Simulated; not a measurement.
# Mn2Se2, HSE06: a self-consistent calculation at fixed positions

Program: an electronic-structure code (development build), plane waves with its own PAW datasets. The cell is a known structure type with other elements put in, at an estimated volume. It was generated, and needn't be a real material.

## Input

Lengths are in Å, energies in eV and positions fractional. Keys for the starting density, mixing and convergence are left out.

```yaml
crystal:
  lattice:
    - [3.78080868, 0.0, 0.0]
    - [0.0, 3.78080868, 0.0]
    - [0.0, 0.0, 5.54116886]
  atoms:
    - { symbol: Mn, position: [0.0, 0.0, 0.0], spin: 4.5 }
    - { symbol: Mn, position: [0.5, 0.5, 0.0], spin: -4.5 }
    - { symbol: Se, position: [0.0, 0.5, 0.26], spin: 0.0 }
    - { symbol: Se, position: [0.5, 0.0, 0.74], spin: 0.0 }
kpoints:
  mp_grid: { grid: [5, 5, 3], shift: [0, 0, 0] }
magnetization:
  spin_polarized: true
scf:
  occupations: { method: fermi_dirac }
hamiltonian:
  pseudopotentials: { kind: paw }
  xc: hse06
basis:
  ecutwfc: 420
```

## Result

- Free energy: -18739.7749 eV per cell, -4684.9437 eV per atom (its zero depends on the PAW datasets)
- Energy extrapolated to zero smearing: -18739.7749 eV per cell
- Valence electrons: 62
- k-points at the start of the run: 12
- Spin: collinear
- Total spin moment of the cell: about 0.0 μB

Electrons near each atom are the smooth valence density's integral over a sphere (radii in Å: Mn 1.40, Se 1.40). The spheres may overlap, only waves up to 11 Å⁻¹ are summed, and the values aren't ionic charges. The spin moments are the program's own, from other spheres that don't overlap.

| Atom | Electrons | Spin moment, μB |
|---|---|---|
| Mn 1 | 14.72 | 3.86 |
| Mn 2 | 14.72 | -3.86 |
| Se 3 | 15.42 | 0.00 |
| Se 4 | 15.42 | 0.00 |

Long-wave Fourier components of the smooth valence density, as its integral over the cell times exp(-iG·r), in electrons:

| h k l | d, Å | Re | Im |
|---|---|---|---|
| 0 0 1 | 5.541 | 24.6 | 0.00 |
| 0 1 1 | 3.123 | 0.00 | 22.4 |
| 0 1 -1 | 3.123 | 0.00 | -22.4 |
| 1 0 1 | 3.123 | 0.00 | -22.4 |
| 1 0 -1 | 3.123 | 0.00 | 22.4 |
| 0 0 2 | 2.771 | -0.70 | 0.00 |
| 1 1 0 | 2.673 | -0.96 | 0.00 |
| 1 -1 0 | 2.673 | -0.96 | 0.00 |
| 1 1 1 | 2.408 | 18.9 | 0.00 |
| 1 1 -1 | 2.408 | 18.9 | 0.00 |
| 1 -1 1 | 2.408 | 18.9 | 0.00 |
| 1 -1 -1 | 2.408 | 18.9 | 0.00 |
| 0 1 2 | 2.235 | 0.00 | -1.98 |
| 0 1 -2 | 2.235 | 0.00 | 1.98 |

This state isn't known to be the ground state.
